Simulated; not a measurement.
# O6V2B2, PBE: a self-consistent calculation at fixed positions

Program: an electronic-structure code (development build), plane waves with its own PAW datasets. The cell matches entry 7209472 of the Crystallography Open Database, at 1.015 times its volume per atom.

## Input

Lengths are in Å, energies in eV and positions fractional. Keys for the starting density, mixing and convergence are left out.

```yaml
crystal:
  lattice:
    - [2.32185574, 1.34051942, 4.86073091]
    - [-2.32185574, 1.34051942, 4.86073091]
    - [0.0, -2.68104889, 4.86073091]
  symmetry: { detect: false, time_reversal: true }
  atoms:
    - { symbol: O, position: [0.9497, 0.25, 0.5503] }
    - { symbol: O, position: [0.5503, 0.9497, 0.25] }
    - { symbol: O, position: [0.25, 0.5503, 0.9497] }
    - { symbol: O, position: [0.0503, 0.75, 0.4497] }
    - { symbol: O, position: [0.4497, 0.0503, 0.75] }
    - { symbol: O, position: [0.75, 0.4497, 0.0503] }
    - { symbol: V, position: [0.0, 0.0, 0.0], spin: 2.0 }
    - { symbol: V, position: [0.5, 0.5, 0.5], spin: -2.0 }
    - { symbol: B, position: [0.25, 0.25, 0.25] }
    - { symbol: B, position: [0.75, 0.75, 0.75] }
kpoints:
  mp_grid: { grid: [5, 5, 5], shift: [0.0, 0.0, 0.0] }
magnetization:
  spin_polarized: true
scf:
  occupations: { method: gaussian, width: 0.0307 }
  lower_state_search: standard
hamiltonian:
  pseudopotentials: { kind: paw }
  xc: pbe
basis:
  ecutwfc: 420
```

## Result

- Free energy: -9549.4410 eV per cell, -954.9441 eV per atom (its zero depends on the PAW datasets)
- Energy extrapolated to zero smearing: -9549.4400 eV per cell
- Valence electrons: 68
- k-points at the start of the run: 63
- Spin: collinear
- Total spin moment of the cell: about -4.0 μB

Electrons near each atom are the smooth valence density's integral over a sphere (radii in Å: O 0.95, V 1.40, B 1.15). The spheres may overlap, only waves up to 11 Å⁻¹ are summed, and the values aren't ionic charges. The spin moments are the program's own, from other spheres that don't overlap.

| Atom | Electrons | Spin moment, μB |
|---|---|---|
| O 1 | 5.89 | 0.02 |
| O 2 | 5.89 | 0.02 |
| O 3 | 5.89 | 0.02 |
| O 4 | 5.89 | 0.02 |
| O 5 | 5.89 | 0.02 |
| O 6 | 5.89 | 0.02 |
| V 7 | 12.59 | -1.58 |
| V 8 | 12.59 | -1.58 |
| B 9 | 5.09 | -0.01 |
| B 10 | 5.09 | -0.01 |

Long-wave Fourier components of the smooth valence density, as its integral over the cell times exp(-iG·r), in electrons:

| h k l | d, Å | Re | Im |
|---|---|---|---|
| 1 0 1 | 3.521 | 11.6 | 0.00 |
| 0 1 1 | 3.521 | 11.6 | 0.00 |
| 1 1 0 | 3.521 | 11.6 | 0.00 |
| 1 1 2 | 2.701 | 20.4 | 0.00 |
| 1 2 1 | 2.701 | 20.4 | 0.00 |
| 2 1 1 | 2.701 | 20.4 | 0.00 |
| 2 2 2 | 2.430 | -10.5 | 0.00 |
| 1 -1 0 | 2.322 | 4.31 | 0.00 |
| 0 1 -1 | 2.322 | 4.31 | 0.00 |
| 1 0 -1 | 2.322 | 4.31 | 0.00 |
| 0 2 1 | 2.095 | 16.2 | 0.00 |
| 2 0 1 | 2.095 | -16.2 | 0.00 |
| 1 0 2 | 2.095 | 16.2 | 0.00 |
| 0 1 2 | 2.095 | -16.2 | 0.00 |

This state isn't known to be the ground state.
